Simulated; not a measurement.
# Na6Sb2, PBE: a self-consistent calculation at fixed positions

Program: an electronic-structure code (development build), plane waves with its own PAW datasets. The cell is a known structure type with other elements put in, then strained and with its atoms displaced. It was generated, and needn't be a real material.

## Input

Lengths are in Å, energies in eV and positions fractional. Keys for the starting density, mixing and convergence are left out.

```yaml
crystal:
  lattice:
    - [4.803647, 4.128986, -0.011269]
    - [4.806126, -4.1319, -0.000246]
    - [0.007155, 0.008052, -5.976221]
  atoms:
    - { symbol: Na, position: [0.67642, 0.975271, 0.753588] }
    - { symbol: Na, position: [0.324611, 0.024991, 0.246925] }
    - { symbol: Na, position: [0.974223, 0.670714, 0.265029] }
    - { symbol: Na, position: [0.015568, 0.328288, 0.750428] }
    - { symbol: Na, position: [0.493993, 0.493058, 0.988802] }
    - { symbol: Na, position: [0.505481, 0.50666, 0.505321] }
    - { symbol: Sb, position: [0.209463, 0.788976, 0.760168] }
    - { symbol: Sb, position: [0.783977, 0.201233, 0.259157] }
kpoints:
  mp_grid: { grid: [3, 3, 3], shift: [0.5, 0.0, 0.0] }
magnetization:
  spin_polarized: false
scf:
  occupations: { method: fermi_dirac }
  lower_state_search: "off"
hamiltonian:
  pseudopotentials: { kind: paw }
  xc: pbe
basis:
  ecutwfc: 420
```

## Result

- Free energy: -21889.9330 eV per cell, -2736.2416 eV per atom (its zero depends on the PAW datasets)
- Energy extrapolated to zero smearing: -21889.9303 eV per cell
- Valence electrons: 84
- k-points at the start of the run: 14
- Spin: not polarised

Electrons near each atom are the smooth valence density's integral over a sphere (radii in Å: Na 1.40, Sb 1.40). The spheres may overlap, only waves up to 11 Å⁻¹ are summed, and the values aren't ionic charges.

| Atom | Electrons |
|---|---|
| Na 1 | 8.22 |
| Na 2 | 8.21 |
| Na 3 | 8.21 |
| Na 4 | 8.21 |
| Na 5 | 8.41 |
| Na 6 | 8.42 |
| Sb 7 | 13.13 |
| Sb 8 | 13.12 |

Long-wave Fourier components of the smooth valence density, as its integral over the cell times exp(-iG·r), in electrons:

| h k l | d, Å | Re | Im |
|---|---|---|---|
| 0 1 0 | 6.266 | -0.69 | 0.17 |
| 1 0 0 | 6.263 | -1.29 | 0.63 |
| 0 0 1 | 5.976 | -0.34 | 0.87 |
| 1 1 0 | 4.805 | 21.6 | 1.01 |
| 1 0 1 | 4.331 | 10.2 | -2.17 |
| 0 1 -1 | 4.326 | 11.9 | 1.51 |
| 0 1 1 | 4.324 | -10.6 | -1.35 |
| 1 0 -1 | 4.316 | -11.6 | -1.81 |
| 1 -1 0 | 4.130 | -14.6 | 0.07 |
| 1 1 1 | 3.749 | 1.07 | 1.77 |
| 1 1 -1 | 3.740 | -0.51 | -0.68 |
| 1 -1 1 | 3.402 | -16.8 | 0.26 |
| 1 -1 -1 | 3.394 | 16.9 | -0.27 |
| 0 2 0 | 3.133 | 3.40 | -1.00 |

This state isn't known to be the ground state.
